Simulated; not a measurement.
# TbO4BrIn2, PBE: a self-consistent calculation at fixed positions

Program: an electronic-structure code (development build), plane waves with its own PAW datasets. The cell is a known structure type with other elements put in, at an estimated volume. It was generated, and needn't be a real material.

## Input

Lengths are in Å, energies in eV and positions fractional. Keys for the starting density, mixing and convergence are left out.

```yaml
crystal:
  lattice:
    - [3.821463, 0.0, 0.0]
    - [0.0, 3.821463, 0.0]
    - [0.0, 0.0, 9.018716]
  atoms:
    - { symbol: Tb, position: [0.0, 0.0, 0.0] }
    - { symbol: O, position: [0.5, 0.0, 0.846] }
    - { symbol: O, position: [0.0, 0.5, 0.846] }
    - { symbol: O, position: [0.5, 0.0, 0.154] }
    - { symbol: O, position: [0.0, 0.5, 0.154] }
    - { symbol: Br, position: [0.0, 0.0, 0.5] }
    - { symbol: In, position: [0.5, 0.5, 0.7271] }
    - { symbol: In, position: [0.5, 0.5, 0.2729] }
kpoints:
  mp_grid: { grid: [5, 5, 2], shift: [0.5, 0.5, 0.5] }
magnetization:
  spin_polarized: false
scf:
  occupations: { method: fermi_dirac }
  lower_state_search: "off"
hamiltonian:
  pseudopotentials: { kind: paw }
  xc: pbe
basis:
  ecutwfc: 420
```

## Result

- Free energy: -26190.8361 eV per cell, -3273.8545 eV per atom (its zero depends on the PAW datasets)
- Energy extrapolated to zero smearing: -26190.5252 eV per cell
- Valence electrons: 76
- k-points at the start of the run: 6
- Spin: not polarised

Electrons near each atom are the smooth valence density's integral over a sphere (radii in Å: Tb 1.40, O 0.95, Br 1.40, In 1.40). The spheres may overlap, only waves up to 11 Å⁻¹ are summed, and the values aren't ionic charges.

| Atom | Electrons |
|---|---|
| Tb 1 | 16.90 |
| O 2 | 5.64 |
| O 3 | 5.64 |
| O 4 | 5.64 |
| O 5 | 5.64 |
| Br 6 | 6.00 |
| In 7 | 11.39 |
| In 8 | 11.39 |

Long-wave Fourier components of the smooth valence density, as its integral over the cell times exp(-iG·r), in electrons:

| h k l | d, Å | Re | Im |
|---|---|---|---|
| 0 0 1 | 9.019 | 21.2 | 0.00 |
| 0 0 2 | 4.509 | -7.03 | 0.00 |
| 0 1 0 | 3.821 | -0.08 | 0.00 |
| 1 0 0 | 3.821 | -0.08 | 0.00 |
| 0 1 1 | 3.519 | 11.7 | 0.00 |
| 0 1 -1 | 3.519 | 11.7 | 0.00 |
| 1 0 1 | 3.519 | 11.7 | 0.00 |
| 1 0 -1 | 3.519 | 11.7 | 0.00 |
| 0 0 3 | 3.006 | -2.64 | 0.00 |
| 0 1 2 | 2.915 | 28.1 | 0.00 |
| 0 1 -2 | 2.915 | 28.1 | 0.00 |
| 1 0 2 | 2.915 | 28.1 | 0.00 |
| 1 0 -2 | 2.915 | 28.1 | 0.00 |
| 1 1 0 | 2.702 | 9.77 | 0.00 |

This state isn't known to be the ground state.
